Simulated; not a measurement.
# SnNbCo2, PBE: a self-consistent calculation at fixed positions

Program: an electronic-structure code (development build), plane waves with its own PAW datasets. The cell is a known structure type with other elements put in, at an estimated volume. It was generated, and needn't be a real material.

## Input

Lengths are in Å, energies in eV and positions fractional. Keys for the starting density, mixing and convergence are left out.

```yaml
crystal:
  lattice:
    - [0.0, 2.986827, 2.986827]
    - [2.986827, 0.0, 2.986827]
    - [2.986827, 2.986827, 0.0]
  atoms:
    - { symbol: Sn, position: [0.0, 0.0, 0.0] }
    - { symbol: Nb, position: [0.5, 0.5, 0.5] }
    - { symbol: Co, position: [0.25, 0.25, 0.25] }
    - { symbol: Co, position: [0.75, 0.75, 0.75] }
kpoints:
  mp_grid: { grid: [5, 5, 5], shift: [0.0, 0.0, 0.0] }
magnetization:
  spin_polarized: false
scf:
  occupations: { method: methfessel_paxton, width: 0.0299 }
  lower_state_search: "off"
hamiltonian:
  pseudopotentials: { kind: paw }
  xc: pbe
basis:
  ecutwfc: 420
```

## Result

- Free energy: -20828.8100 eV per cell, -5207.2025 eV per atom (its zero depends on the PAW datasets)
- Energy extrapolated to zero smearing: -20828.8100 eV per cell
- Valence electrons: 61
- k-points at the start of the run: 10
- Spin: not polarised

Electrons near each atom are the smooth valence density's integral over a sphere (radii in Å: Sn 1.40, Nb 1.40, Co 1.39). The spheres may overlap, only waves up to 11 Å⁻¹ are summed, and the values aren't ionic charges.

| Atom | Electrons |
|---|---|
| Sn 1 | 12.85 |
| Nb 2 | 11.67 |
| Co 3 | 17.23 |
| Co 4 | 17.23 |

Long-wave Fourier components of the smooth valence density, as its integral over the cell times exp(-iG·r), in electrons:

| h k l | d, Å | Re | Im |
|---|---|---|---|
| 0 0 1 | 3.449 | 1.30 | 0.00 |
| 0 1 0 | 3.449 | 1.30 | 0.00 |
| 1 0 0 | 3.449 | 1.30 | 0.00 |
| 1 1 1 | 3.449 | 1.30 | 0.00 |
| 0 1 1 | 2.987 | -10.4 | 0.00 |
| 1 0 1 | 2.987 | -10.4 | 0.00 |
| 1 1 0 | 2.987 | -10.4 | 0.00 |
| 0 1 -1 | 2.112 | 29.7 | 0.00 |
| 1 0 -1 | 2.112 | 29.7 | 0.00 |
| 1 1 2 | 2.112 | 29.7 | 0.00 |
| 1 2 1 | 2.112 | 29.7 | 0.00 |
| 1 -1 0 | 2.112 | 29.7 | 0.00 |
| 2 1 1 | 2.112 | 29.7 | 0.00 |
| 0 1 2 | 1.801 | 1.55 | 0.00 |

This state isn't known to be the ground state.
